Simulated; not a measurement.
# SrFe2As2, RPBE: a self-consistent calculation at fixed positions

Program: an electronic-structure code (development build), plane waves with its own PAW datasets. The cell is a slab in vacuum. It was generated, and needn't be a real material.

## Input

Lengths are in Å, energies in eV and positions fractional. Keys for the starting density, mixing and convergence are left out.

```yaml
crystal:
  lattice:
    - [3.90318, 0.0, 0.0]
    - [-0.091972, -3.914918, 0.0]
    - [0.0, 0.0, 21.41374257]
  atoms:
    - { symbol: Sr, position: [0.927442, 0.924023, 0.39694136] }
    - { symbol: Fe, position: [0.948321, 0.442482, 0.53979733] }
    - { symbol: Fe, position: [0.418275, 0.963592, 0.53833257] }
    - { symbol: As, position: [0.945583, 0.931894, 0.60305865] }
    - { symbol: As, position: [0.426667, 0.443132, 0.47514681] }
kpoints:
  mp_grid: { grid: [5, 5, 1], shift: [0.0, 0.0, 0.0] }
magnetization:
  spin_polarized: false
scf:
  occupations: { method: cold, width: 0.2625 }
  lower_state_search: "off"
hamiltonian:
  pseudopotentials: { kind: paw }
  xc: rpbe
efield:
  axis: 3
  dipole_correction: true
  amplitude: -0.247
basis:
  ecutwfc: 420
```

## Result

- Free energy: -22246.1077 eV per cell, -4449.2215 eV per atom (its zero depends on the PAW datasets)
- Energy extrapolated to zero smearing: -22246.1118 eV per cell
- Valence electrons: 72
- k-points at the start of the run: 13
- Spin: not polarised

Electrons near each atom are the smooth valence density's integral over a sphere (radii in Å: Sr 1.40, Fe 1.40, As 1.40). The spheres may overlap, only waves up to 11 Å⁻¹ are summed, and the values aren't ionic charges.

| Atom | Electrons |
|---|---|
| Sr 1 | 8.02 |
| Fe 2 | 15.87 |
| Fe 3 | 15.89 |
| As 4 | 14.18 |
| As 5 | 14.39 |

Long-wave Fourier components of the smooth valence density, as its integral over the cell times exp(-iG·r), in electrons:

| h k l | d, Å | Re | Im |
|---|---|---|---|
| 0 0 1 | 21.414 | -65.1 | 8.54 |
| 0 0 2 | 10.707 | 47.6 | -15.3 |
| 0 0 3 | 7.138 | -26.6 | 18.9 |
| 0 0 4 | 5.353 | 9.13 | -18.8 |
| 0 0 5 | 4.283 | 0.79 | 16.0 |
| 0 1 0 | 3.915 | 5.36 | 1.80 |
| 1 0 0 | 3.902 | 6.76 | -0.97 |
| 0 1 1 | 3.851 | -3.78 | 4.56 |
| 0 1 -1 | 3.851 | -0.83 | -5.32 |
| 1 0 1 | 3.839 | -4.65 | 7.52 |
| 1 0 -1 | 3.839 | -2.43 | -3.24 |
| 0 1 2 | 3.677 | -2.90 | -11.5 |
| 0 1 -2 | 3.677 | -7.73 | 5.26 |
| 1 0 2 | 3.666 | -2.66 | -14.2 |

This state isn't known to be the ground state.
